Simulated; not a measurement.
# Te2Cu3O6Br2, a composed functional: a self-consistent calculation at fixed positions

Program: an electronic-structure code (development build), plane waves with its own PAW datasets. The cell is strained, with displaced atoms. It was generated, and needn't be a real material.

## Input

Lengths are in Å, energies in eV and positions fractional. Keys for the starting density, mixing and convergence are left out.

```yaml
crystal:
  lattice:
    - [-8.017668, -0.056332, 0.045302]
    - [-1.407722, -3.209022, 4.451534]
    - [-1.364592, 3.326308, 4.547843]
  atoms:
    - { symbol: Te, position: [0.779266, 0.670105, 0.666293] }
    - { symbol: Te, position: [0.244296, 0.331449, 0.33536] }
    - { symbol: Cu, position: [0.638916, 0.1281, 0.06388] }
    - { symbol: Cu, position: [0.363031, 0.933154, 0.917268] }
    - { symbol: O, position: [0.62553, 0.412902, 0.763734] }
    - { symbol: O, position: [0.364727, 0.215178, 0.600446] }
    - { symbol: O, position: [0.358094, 0.61409, 0.219277] }
    - { symbol: O, position: [0.621146, 0.800598, 0.363739] }
    - { symbol: Cu, position: [0.507812, 0.496992, 0.507341] }
    - { symbol: O, position: [0.40653, 0.150191, 0.133839] }
    - { symbol: O, position: [0.606355, 0.839938, 0.842967] }
    - { symbol: Br, position: [0.865006, 0.201153, 0.250506] }
    - { symbol: Br, position: [0.147069, 0.769689, 0.810051] }
kpoints:
  mp_grid: { grid: [3, 4, 4], shift: [0.0, 0.0, 0.5] }
magnetization:
  spin_polarized: false
scf:
  occupations: { method: cold, width: 0.0258 }
  lower_state_search: "off"
hamiltonian:
  pseudopotentials: { kind: paw }
  xc:
    exchange: { pbe: { weight: 1.0, kappa: 0.857, mu: 0.1964 } }
    correlation: { pbe: { weight: 1.0, beta: 0.0359 } }
basis:
  ecutwfc: 420
```

## Result

- Free energy: -42790.2583 eV per cell, -3291.5583 eV per atom (its zero depends on the PAW datasets)
- Energy extrapolated to zero smearing: -42790.2583 eV per cell
- Valence electrons: 139
- k-points at the start of the run: 24
- Spin: not polarised

Electrons near each atom are the smooth valence density's integral over a sphere (radii in Å: Te 1.40, Cu 1.40, O 0.95, Br 1.40). The spheres may overlap, only waves up to 11 Å⁻¹ are summed, and the values aren't ionic charges.

| Atom | Electrons |
|---|---|
| Te 1 | 14.41 |
| Te 2 | 14.80 |
| Cu 3 | 18.99 |
| Cu 4 | 18.85 |
| O 5 | 5.73 |
| O 6 | 5.76 |
| O 7 | 5.70 |
| O 8 | 5.52 |
| Cu 9 | 18.93 |
| O 10 | 5.77 |
| O 11 | 5.77 |
| Br 12 | 6.06 |
| Br 13 | 6.06 |

Long-wave Fourier components of the smooth valence density, as its integral over the cell times exp(-iG·r), in electrons:

| h k l | d, Å | Re | Im |
|---|---|---|---|
| 1 0 0 | 7.648 | -55.5 | 0.13 |
| 0 0 1 | 5.360 | 2.68 | 1.92 |
| 0 1 0 | 5.209 | 0.52 | -4.53 |
| 1 0 1 | 4.765 | -13.7 | -1.85 |
| 1 1 0 | 4.749 | -8.99 | 2.13 |
| 1 1 1 | 4.508 | 15.5 | -1.37 |
| 0 1 1 | 4.490 | 17.8 | -1.73 |
| 1 0 -1 | 4.090 | 5.73 | -0.19 |
| 1 -1 0 | 3.966 | 5.05 | -6.76 |
| 2 0 0 | 3.824 | -10.5 | 1.31 |
| 2 1 1 | 3.470 | -5.28 | -2.41 |
| 1 -1 -1 | 3.447 | -80.4 | -4.37 |
| 2 1 0 | 3.410 | -10.4 | 4.57 |
| 2 0 1 | 3.381 | -8.30 | -1.16 |

This state isn't known to be the ground state.
